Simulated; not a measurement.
# Ni2Cl6, r2SCAN with spin-orbit coupling: a self-consistent calculation at fixed positions

Program: an electronic-structure code (development build), plane waves with its own PAW datasets. The cell is a known structure type with other elements put in, then strained and with its atoms displaced. It was generated, and needn't be a real material.

## Input

Lengths are in Å, energies in eV and positions fractional. Keys for the starting density, mixing and convergence are left out.

```yaml
crystal:
  lattice:
    - [0.001582, -3.516638, 4.900364]
    - [2.778692, -1.989837, -4.869679]
    - [4.026175, 2.099476, 4.946422]
  atoms:
    - { symbol: Ni, position: [0.009844, 0.030792, 0.001456], spin: 2, spin_axis: [0.59962, 0.31268, 0.73667] }
    - { symbol: Ni, position: [0.495977, 0.529123, 0.463163], spin: -2, spin_axis: [0.59962, 0.31268, 0.73667] }
    - { symbol: Cl, position: [0.405654, 0.879682, 0.725239] }
    - { symbol: Cl, position: [0.170016, 0.278731, 0.766228] }
    - { symbol: Cl, position: [0.75975, 0.6149, 0.76977] }
    - { symbol: Cl, position: [0.521025, 0.073503, 0.277635] }
    - { symbol: Cl, position: [0.933382, 0.729042, 0.211659] }
    - { symbol: Cl, position: [0.265411, 0.368189, 0.263009] }
kpoints:
  mp_grid: { grid: [4, 4, 3], shift: [0.0, 0.0, 0.5] }
magnetization:
  noncollinear: true
  spin_orbit: true
scf:
  occupations: { method: fermi_dirac }
hamiltonian:
  pseudopotentials: { kind: paw_fr }
  xc: r2scan
basis:
  ecutwfc: 500
```

## Result

- Free energy: -18189.4847 eV per cell, -2273.6856 eV per atom (its zero depends on the PAW datasets)
- Energy extrapolated to zero smearing: -18189.3519 eV per cell
- Valence electrons: 78
- k-points at the start of the run: 48
- Spin: spinor wavefunctions
- Total spin moment of the cell: about (-1.0, -0.5, -1.2) μB

Electrons near each atom are the smooth valence density's integral over a sphere (radii in Å: Ni 1.38, Cl 1.28). The spheres may overlap, only waves up to 11 Å⁻¹ are summed, and the values aren't ionic charges. The spin moments are the program's own, under a smooth weight round each atom that overlaps its neighbours', so an atom can show some of a neighbour's spin and they needn't add up to the total.

| Atom | Electrons | Spin moment (x, y, z), μB |
|---|---|---|
| Ni 1 | 17.06 | 0.83, 0.43, 1.02 |
| Ni 2 | 17.58 | -0.92, -0.48, -1.13 |
| Cl 3 | 6.16 | -0.14, -0.07, -0.17 |
| Cl 4 | 6.16 | -0.09, -0.05, -0.12 |
| Cl 5 | 6.07 | -0.10, -0.06, -0.13 |
| Cl 6 | 6.07 | -0.13, -0.07, -0.16 |
| Cl 7 | 6.11 | -0.11, -0.06, -0.14 |
| Cl 8 | 6.38 | -0.17, -0.08, -0.20 |

Long-wave Fourier components of the smooth valence density, as its integral over the cell times exp(-iG·r), in electrons:

| h k l | d, Å | Re | Im |
|---|---|---|---|
| 0 0 1 | 5.845 | 0.74 | -3.71 |
| 1 0 0 | 5.127 | -2.55 | -6.22 |
| 0 1 0 | 5.028 | -0.66 | 0.82 |
| 1 -1 1 | 4.901 | 0.37 | -4.84 |
| 0 1 -1 | 4.510 | 30.2 | -6.27 |
| 1 0 1 | 4.504 | 33.0 | 3.85 |
| 1 -1 0 | 4.470 | 33.0 | 1.74 |
| 1 0 -1 | 3.423 | 30.4 | -2.17 |
| 0 1 1 | 3.361 | 24.0 | -2.23 |
| 1 -1 2 | 3.301 | 21.2 | 13.7 |
| 1 1 0 | 3.084 | 12.6 | -4.92 |
| 2 -1 1 | 3.012 | 18.5 | 8.06 |
| 1 -2 1 | 2.974 | 15.2 | 13.2 |
| 1 -1 -1 | 2.923 | 3.75 | 0.37 |

This state isn't known to be the ground state.
